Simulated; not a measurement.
# F11NaZr2Ag, PBE: a self-consistent calculation at fixed positions

Program: an electronic-structure code (development build), plane waves with its own PAW datasets. The cell is strained, with displaced atoms. It was generated, and needn't be a real material.

## Input

Lengths are in Å, energies in eV and positions fractional. Keys for the starting density, mixing and convergence are left out.

```yaml
crystal:
  lattice:
    - [7.832109, 0.005848, 0.005814]
    - [-0.654824, 5.670623, -0.003448]
    - [-2.148982, -1.891287, 5.094414]
  atoms:
    - { symbol: F, position: [0.353157, 0.715894, 0.613279] }
    - { symbol: F, position: [0.640435, 0.23923, 0.385288] }
    - { symbol: F, position: [0.007749, 0.347208, 0.35072] }
    - { symbol: F, position: [0.971394, 0.629493, 0.643875] }
    - { symbol: Na, position: [0.96689, 0.988206, 0.976265] }
    - { symbol: F, position: [0.51863, 0.501805, 0.002104] }
    - { symbol: F, position: [0.326027, 0.25304, 0.510411] }
    - { symbol: F, position: [0.683451, 0.793688, 0.510778] }
    - { symbol: Zr, position: [0.223871, 0.514584, 0.727751] }
    - { symbol: Zr, position: [0.744955, 0.476855, 0.231043] }
    - { symbol: F, position: [0.107663, 0.27499, 0.853519] }
    - { symbol: F, position: [0.884686, 0.714805, 0.149732] }
    - { symbol: F, position: [0.690554, 0.216061, 0.951835] }
    - { symbol: F, position: [0.296721, 0.768624, 0.02794] }
    - { symbol: Ag, position: [0.482168, 0.031812, 0.522684] }
kpoints:
  mp_grid: { grid: [3, 4, 4], shift: [0.0, 0.0, 0.5] }
magnetization:
  spin_polarized: false
scf:
  occupations: { method: fermi_dirac }
  lower_state_search: "off"
hamiltonian:
  pseudopotentials: { kind: paw }
  xc: pbe
basis:
  ecutwfc: 420
```

## Result

- Free energy: -26349.3014 eV per cell, -1756.6201 eV per atom (its zero depends on the PAW datasets)
- Energy extrapolated to zero smearing: -26349.2346 eV per cell
- Valence electrons: 129
- k-points at the start of the run: 24
- Spin: not polarised

Electrons near each atom are the smooth valence density's integral over a sphere (radii in Å: F 0.96, Na 1.40, Zr 1.40, Ag 1.40). The spheres may overlap, only waves up to 11 Å⁻¹ are summed, and the values aren't ionic charges.

| Atom | Electrons |
|---|---|
| F 1 | 6.79 |
| F 2 | 6.72 |
| F 3 | 6.78 |
| F 4 | 6.77 |
| Na 5 | 8.27 |
| F 6 | 6.84 |
| F 7 | 6.80 |
| F 8 | 6.66 |
| Zr 9 | 11.09 |
| Zr 10 | 11.24 |
| F 11 | 6.73 |
| F 12 | 6.76 |
| F 13 | 6.89 |
| F 14 | 6.84 |
| Ag 15 | 18.15 |

Long-wave Fourier components of the smooth valence density, as its integral over the cell times exp(-iG·r), in electrons:

| h k l | d, Å | Re | Im |
|---|---|---|---|
| 1 0 0 | 7.067 | -9.27 | 1.70 |
| 1 0 -1 | 5.323 | -4.39 | 5.49 |
| 0 1 0 | 5.316 | -8.43 | -3.97 |
| 0 0 1 | 5.095 | -12.2 | 4.72 |
| 1 -1 0 | 4.852 | -16.1 | -2.11 |
| 0 1 -1 | 4.555 | -4.48 | 1.69 |
| 1 1 -1 | 4.156 | 55.4 | -1.25 |
| 1 1 0 | 3.825 | -9.55 | 5.41 |
| 2 0 -1 | 3.724 | -9.09 | -5.47 |
| 1 -1 1 | 3.568 | 0.70 | -0.14 |
| 2 0 0 | 3.533 | 6.56 | 3.06 |
| 1 0 1 | 3.496 | 41.3 | 4.45 |
| 1 -1 -1 | 3.461 | 36.2 | 2.23 |
| 2 -1 0 | 3.340 | 38.4 | 9.37 |

This state isn't known to be the ground state.
